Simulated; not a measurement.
# Cr2O6Bi2, PBEsol: a self-consistent calculation at fixed positions

Program: an electronic-structure code (development build), plane waves with its own PAW datasets. The cell is a known structure type with other elements put in, at an estimated volume. It was generated, and needn't be a real material.

## Input

Lengths are in Å, energies in eV and positions fractional. Keys for the starting density, mixing and convergence are left out.

```yaml
crystal:
  lattice:
    - [0.0, 4.05338464, 4.05338464]
    - [4.05338464, 0.0, 4.05338464]
    - [4.05338464, 4.05338464, 0.0]
  atoms:
    - { symbol: Cr, position: [0.0, 0.0, 0.0], spin: 3.0 }
    - { symbol: Cr, position: [0.5, 0.5, 0.5], spin: -3.0 }
    - { symbol: O, position: [0.75, 0.25, 0.25] }
    - { symbol: O, position: [0.25, 0.75, 0.75] }
    - { symbol: O, position: [0.25, 0.75, 0.25] }
    - { symbol: O, position: [0.75, 0.25, 0.75] }
    - { symbol: O, position: [0.25, 0.25, 0.75] }
    - { symbol: O, position: [0.75, 0.75, 0.25] }
    - { symbol: Bi, position: [0.25, 0.25, 0.25] }
    - { symbol: Bi, position: [0.75, 0.75, 0.75] }
kpoints:
  mp_grid: { grid: [4, 4, 4], shift: [0.0, 0.0, 0.0] }
magnetization:
  spin_polarized: true
scf:
  occupations: { method: gaussian, width: 0.013 }
hamiltonian:
  pseudopotentials: { kind: paw }
  xc: pbesol
basis:
  ecutwfc: 420
```

## Result

- Free energy: -34545.3789 eV per cell, -3454.5379 eV per atom (its zero depends on the PAW datasets)
- Energy extrapolated to zero smearing: -34545.3786 eV per cell
- Valence electrons: 94
- k-points at the start of the run: 8
- Spin: collinear
- Total spin moment of the cell: about 0.0 μB

Electrons near each atom are the smooth valence density's integral over a sphere (radii in Å: Cr 1.40, O 0.95, Bi 1.40). The spheres may overlap, only waves up to 11 Å⁻¹ are summed, and the values aren't ionic charges. The spin moments are the program's own, from other spheres that don't overlap.

| Atom | Electrons | Spin moment, μB |
|---|---|---|
| Cr 1 | 13.78 | 2.29 |
| Cr 2 | 13.78 | -2.29 |
| O 3 | 5.56 | 0.00 |
| O 4 | 5.56 | 0.00 |
| O 5 | 5.56 | 0.00 |
| O 6 | 5.56 | 0.00 |
| O 7 | 5.56 | 0.00 |
| O 8 | 5.56 | 0.00 |
| Bi 9 | 12.32 | 0.00 |
| Bi 10 | 12.32 | 0.00 |

Long-wave Fourier components of the smooth valence density, as the integral over the cell of the density times exp(-iG·r), in electrons:

| h k l | d, Å | Re | Im |
|---|---|---|---|
| 0 1 1 | 4.053 | 12.0 | 0.00 |
| 1 0 1 | 4.053 | 12.0 | 0.00 |
| 1 1 0 | 4.053 | 12.0 | 0.00 |
| 0 1 -1 | 2.866 | 24.1 | 0.00 |
| 1 0 -1 | 2.866 | 24.1 | 0.00 |
| 1 1 2 | 2.866 | 24.1 | 0.00 |
| 1 -1 0 | 2.866 | 24.1 | 0.00 |
| 1 2 1 | 2.866 | 24.1 | 0.00 |
| 2 1 1 | 2.866 | 24.1 | 0.00 |
| 0 0 2 | 2.340 | -17.8 | 0.00 |
| 0 2 0 | 2.340 | -17.8 | 0.00 |
| 2 0 0 | 2.340 | -17.8 | 0.00 |
| 2 2 2 | 2.340 | -17.8 | 0.00 |
| 0 2 2 | 2.027 | 40.6 | 0.00 |

This state isn't known to be the ground state.
